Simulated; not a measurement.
# Li3Hg, a composed functional: a self-consistent calculation at fixed positions

Program: an electronic-structure code (development build), plane waves with its own PAW datasets. The cell matches entry 1539517 of the Crystallography Open Database, at 0.994 times its volume per atom.

## Input

Lengths are in Å, energies in eV and positions fractional. Keys for the starting density, mixing and convergence are left out.

```yaml
crystal:
  lattice:
    - [0.0, 3.27390677, 3.27390677]
    - [3.27390677, 0.0, 3.27390677]
    - [3.27390677, 3.27390677, 0.0]
  atoms:
    - { symbol: Li, position: [0.25, 0.25, 0.25] }
    - { symbol: Li, position: [0.75, 0.75, 0.75] }
    - { symbol: Hg, position: [0.0, 0.0, 0.0] }
    - { symbol: Li, position: [0.5, 0.5, 0.5] }
kpoints:
  mp_grid: { grid: [5, 5, 5], shift: [0.0, 0.0, 0.0] }
magnetization:
  spin_polarized: false
scf:
  occupations: { method: gaussian, width: 0.185 }
  lower_state_search: "off"
hamiltonian:
  pseudopotentials: { kind: paw }
  xc: { exchange: { b88: 0.8, slater: 0.2 }, correlation: pbe }
basis:
  ecutwfc: 420
```

## Result

- Free energy: -14382.6046 eV per cell, -3595.6512 eV per atom (its zero depends on the PAW datasets)
- Energy extrapolated to zero smearing: -14382.5794 eV per cell
- Valence electrons: 29
- k-points at the start of the run: 10
- Spin: not polarised

Electrons near each atom are the smooth valence density's integral over a sphere (radii in Å: Li 1.40, Hg 1.40). The spheres may overlap, only waves up to 11 Å⁻¹ are summed, and the values aren't ionic charges.

| Atom | Electrons |
|---|---|
| Li 1 | 2.68 |
| Li 2 | 2.68 |
| Hg 3 | 18.60 |
| Li 4 | 2.55 |

Long-wave Fourier components of the smooth valence density, as its integral over the cell times exp(-iG·r), in electrons:

| h k l | d, Å | Re | Im |
|---|---|---|---|
| 0 1 0 | 3.780 | 12.6 | 0.00 |
| 1 0 0 | 3.780 | 12.6 | 0.00 |
| 1 1 1 | 3.780 | 12.6 | 0.00 |
| 0 0 1 | 3.780 | 12.6 | 0.00 |
| 0 1 1 | 3.274 | 11.4 | 0.00 |
| 1 0 1 | 3.274 | 11.4 | 0.00 |
| 1 1 0 | 3.274 | 11.4 | 0.00 |
| 1 1 2 | 2.315 | 14.3 | 0.00 |
| 1 -1 0 | 2.315 | 14.3 | 0.00 |
| 0 1 -1 | 2.315 | 14.3 | 0.00 |
| 1 0 -1 | 2.315 | 14.3 | 0.00 |
| 1 2 1 | 2.315 | 14.3 | 0.00 |
| 2 1 1 | 2.315 | 14.3 | 0.00 |
| 0 1 2 | 1.974 | 6.07 | 0.00 |

This state isn't known to be the ground state.
